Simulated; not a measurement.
# Pd2NdSi2, PBE: a self-consistent calculation at fixed positions

Program: an electronic-structure code (development build), plane waves with its own PAW datasets. The cell is strained, with displaced atoms. It was generated, and needn't be a real material.

## Input

Lengths are in Å, energies in eV and positions fractional. Keys for the starting density, mixing and convergence are left out.

```yaml
crystal:
  lattice:
    - [-0.003492, 4.187448, -0.008722]
    - [4.210698, -0.003492, -0.002223]
    - [2.106218, 2.102241, -5.008492]
  atoms:
    - { symbol: Pd, position: [0.746005, 0.276503, 0.496291] }
    - { symbol: Pd, position: [0.212392, 0.7588, 0.483344] }
    - { symbol: Nd, position: [0.937657, 0.996776, 0.001833] }
    - { symbol: Si, position: [0.34367, 0.350971, 0.263371] }
    - { symbol: Si, position: [0.628294, 0.617973, 0.785207] }
kpoints:
  mp_grid: { grid: [5, 5, 4], shift: [0.0, 0.0, 0.5] }
magnetization:
  spin_polarized: false
scf:
  occupations: { method: fermi_dirac }
  lower_state_search: "off"
hamiltonian:
  pseudopotentials: { kind: paw }
  xc: pbe
basis:
  ecutwfc: 420
```

## Result

- Free energy: -22550.8012 eV per cell, -4510.1602 eV per atom (its zero depends on the PAW datasets)
- Energy extrapolated to zero smearing: -22550.4946 eV per cell
- Valence electrons: 58
- k-points at the start of the run: 50
- Spin: not polarised

Electrons near each atom are the smooth valence density's integral over a sphere (radii in Å: Pd 1.40, Nd 1.40, Si 1.40). The spheres may overlap, only waves up to 11 Å⁻¹ are summed, and the values aren't ionic charges.

| Atom | Electrons |
|---|---|
| Pd 1 | 17.54 |
| Pd 2 | 17.59 |
| Nd 3 | 11.53 |
| Si 4 | 3.85 |
| Si 5 | 3.58 |

Long-wave Fourier components of the smooth valence density, as its integral over the cell times exp(-iG·r), in electrons:

| h k l | d, Å | Re | Im |
|---|---|---|---|
| 0 0 1 | 5.003 | -19.7 | -2.13 |
| 0 1 1 | 3.882 | 8.23 | 0.12 |
| 0 1 0 | 3.880 | 4.53 | 0.10 |
| 1 0 1 | 3.869 | 0.89 | 2.63 |
| 1 0 0 | 3.857 | 8.41 | 3.48 |
| 1 -1 0 | 2.972 | -14.4 | -3.25 |
| 1 1 1 | 2.967 | -14.7 | 0.67 |
| 0 1 2 | 2.616 | 3.23 | -0.20 |
| 1 0 2 | 2.614 | 9.29 | 2.79 |
| 0 1 -1 | 2.613 | 6.50 | 0.34 |
| 1 0 -1 | 2.604 | 4.46 | 2.23 |
| 1 -1 1 | 2.557 | 24.1 | 7.82 |
| 1 1 2 | 2.556 | 24.4 | 4.75 |
| 1 -1 -1 | 2.553 | 24.5 | 5.48 |

This state isn't known to be the ground state.
